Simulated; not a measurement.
# GaNi2Li3F6, a composed functional +U: a self-consistent calculation at fixed positions

Program: an electronic-structure code (development build), plane waves with its own PAW datasets. The cell is a known structure type with other elements put in, then strained and with its atoms displaced. It was generated, and needn't be a real material.

## Input

Lengths are in Å, energies in eV and positions fractional. Keys for the starting density, mixing and convergence are left out.

```yaml
crystal:
  lattice:
    - [2.565432, 4.58766, -0.117077]
    - [2.680124, -4.653945, 0.050045]
    - [1.822104, 0.068265, -4.870268]
  atoms:
    - { symbol: Ga, position: [0.977871, 0.994697, 0.995128] }
    - { symbol: Ni, position: [0.319434, 0.652784, 0.974623], spin: 2.0 }
    - { symbol: Ni, position: [0.660791, 0.336657, 0.997922], spin: -2.0 }
    - { symbol: Li, position: [0.197504, 0.885886, 0.483381] }
    - { symbol: Li, position: [0.812457, 0.122222, 0.509945] }
    - { symbol: Li, position: [0.535787, 0.521869, 0.479463] }
    - { symbol: F, position: [0.781104, 0.755383, 0.778685] }
    - { symbol: F, position: [0.245993, 0.247315, 0.227796] }
    - { symbol: F, position: [0.424234, 0.120851, 0.718729] }
    - { symbol: F, position: [0.908084, 0.604087, 0.220246] }
    - { symbol: F, position: [0.591211, 0.910754, 0.215728] }
    - { symbol: F, position: [0.11923, 0.420973, 0.72518] }
kpoints:
  mp_grid: { grid: [4, 4, 4], shift: [0.0, 0.0, 0.5] }
magnetization:
  spin_polarized: true
scf:
  occupations: { method: cold, width: 0.2448 }
hamiltonian:
  pseudopotentials: { kind: paw }
  xc: { exchange: r2scan, correlation: pbesol }
  hubbard:
    sites: [{ species: Ni, l: d, u_eff: 4.25 }]
    projectors: all-electron-ortho-atomic
basis:
  ecutwfc: 500
```

## Result

- Free energy: -20981.5334 eV per cell, -1748.4611 eV per atom (its zero depends on the PAW datasets)
- Energy extrapolated to zero smearing: -20981.5334 eV per cell
- Valence electrons: 100
- k-points at the start of the run: 32
- Spin: collinear
- Total spin moment of the cell: about 0.0 μB

Electrons near each atom are the smooth valence density's integral over a sphere (radii in Å: Ga 1.40, Ni 1.38, Li 1.40, F 0.96). The spheres may overlap, only waves up to 11 Å⁻¹ are summed, and the values aren't ionic charges. The spin moments are the program's own, from other spheres that don't overlap.

| Atom | Electrons | Spin moment, μB |
|---|---|---|
| Ga 1 | 12.72 | 0.00 |
| Ni 2 | 17.50 | 0.93 |
| Ni 3 | 17.59 | -0.93 |
| Li 4 | 3.05 | 0.00 |
| Li 5 | 2.86 | 0.00 |
| Li 6 | 3.25 | 0.00 |
| F 7 | 6.84 | 0.00 |
| F 8 | 6.81 | 0.00 |
| F 9 | 6.78 | -0.01 |
| F 10 | 6.81 | -0.01 |
| F 11 | 6.82 | 0.01 |
| F 12 | 6.79 | 0.01 |

Long-wave Fourier components of the smooth valence density, as its integral over the cell times exp(-iG·r), in electrons:

| h k l | d, Å | Re | Im |
|---|---|---|---|
| 0 0 1 | 4.844 | 38.2 | 2.72 |
| 1 -1 0 | 4.617 | 0.01 | -0.68 |
| 0 1 0 | 4.386 | -5.66 | -0.30 |
| 1 0 0 | 4.255 | -4.55 | 0.40 |
| 1 0 1 | 3.907 | -0.06 | 2.49 |
| 0 1 1 | 3.905 | -6.73 | 0.18 |
| 1 -1 1 | 3.406 | -4.44 | 0.04 |
| 1 -1 -1 | 3.282 | -1.40 | 1.53 |
| 0 1 -1 | 2.845 | -6.44 | 3.86 |
| 1 0 -1 | 2.772 | -5.71 | 3.04 |
| 1 -2 0 | 2.649 | 29.0 | 0.64 |
| 1 1 1 | 2.593 | 22.9 | 6.92 |
| 2 -1 0 | 2.563 | 32.1 | 4.32 |
| 2 -1 1 | 2.506 | 9.63 | 5.15 |

This state isn't known to be the ground state.
